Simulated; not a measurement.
# Eu2In4F4, PBEsol: a self-consistent calculation at fixed positions

Program: an electronic-structure code (development build), plane waves with its own PAW datasets. The cell is a known structure type with other elements put in, at an estimated volume. It was generated, and needn't be a real material.

## Input

Lengths are in Å, energies in eV and positions fractional. Keys for the starting density, mixing and convergence are left out.

```yaml
crystal:
  lattice:
    - [3.988944, 0.0, 0.0]
    - [-1.994472, 3.454527, 0.0]
    - [0.0, 0.0, 16.963085]
  atoms:
    - { symbol: Eu, position: [0.0, 0.0, 0.5] }
    - { symbol: Eu, position: [0.0, 0.0, 0.0] }
    - { symbol: In, position: [0.6667, 0.3333, 0.32729] }
    - { symbol: In, position: [0.3334, 0.6667, 0.82729] }
    - { symbol: In, position: [0.6667, 0.3333, 0.17271] }
    - { symbol: In, position: [0.3333, 0.6666, 0.67271] }
    - { symbol: F, position: [0.3333, 0.6667, 0.39253] }
    - { symbol: F, position: [0.6666, 0.3333, 0.89253] }
    - { symbol: F, position: [0.3333, 0.6667, 0.10747] }
    - { symbol: F, position: [0.6667, 0.3334, 0.60747] }
kpoints:
  mp_grid: { grid: [5, 5, 1], shift: [0.0, 0.0, 0.0] }
magnetization:
  spin_polarized: false
scf:
  occupations: { method: cold, width: 0.0456 }
  lower_state_search: "off"
hamiltonian:
  pseudopotentials: { kind: paw }
  xc: pbesol
basis:
  ecutwfc: 420
```

## Result

- Free energy: -42619.0300 eV per cell, -4261.9030 eV per atom (its zero depends on the PAW datasets)
- Energy extrapolated to zero smearing: -42619.0163 eV per cell
- Valence electrons: 114
- k-points at the start of the run: 9
- Spin: not polarised

Electrons near each atom are the smooth valence density's integral over a sphere (radii in Å: Eu 1.40, In 1.40, F 0.96). The spheres may overlap, only waves up to 11 Å⁻¹ are summed, and the values aren't ionic charges.

| Atom | Electrons |
|---|---|
| Eu 1 | 14.64 |
| Eu 2 | 14.64 |
| In 3 | 11.38 |
| In 4 | 11.38 |
| In 5 | 11.38 |
| In 6 | 11.38 |
| F 7 | 6.62 |
| F 8 | 6.62 |
| F 9 | 6.62 |
| F 10 | 6.62 |

Long-wave Fourier components of the smooth valence density, as its integral over the cell times exp(-iG·r), in electrons:

| h k l | d, Å | Re | Im |
|---|---|---|---|
| 0 0 2 | 8.482 | 9.86 | 0.00 |
| 0 0 4 | 4.241 | -11.7 | 0.00 |
| 0 1 0 | 3.454 | -7.05 | 0.00 |
| 1 0 0 | 3.454 | -7.05 | 0.00 |
| 1 -1 0 | 3.454 | -7.06 | 0.00 |
| 1 0 1 | 3.385 | 13.0 | -0.01 |
| 1 0 -1 | 3.385 | -13.0 | 0.01 |
| 0 1 1 | 3.385 | -13.0 | -0.01 |
| 0 1 -1 | 3.385 | 13.0 | 0.01 |
| 1 -1 1 | 3.385 | -13.0 | 0.01 |
| 1 -1 -1 | 3.385 | 13.0 | -0.01 |
| 0 1 2 | 3.199 | 26.8 | 0.01 |
| 0 1 -2 | 3.199 | 26.8 | 0.00 |
| 1 0 2 | 3.199 | 26.8 | -0.01 |

This state isn't known to be the ground state.
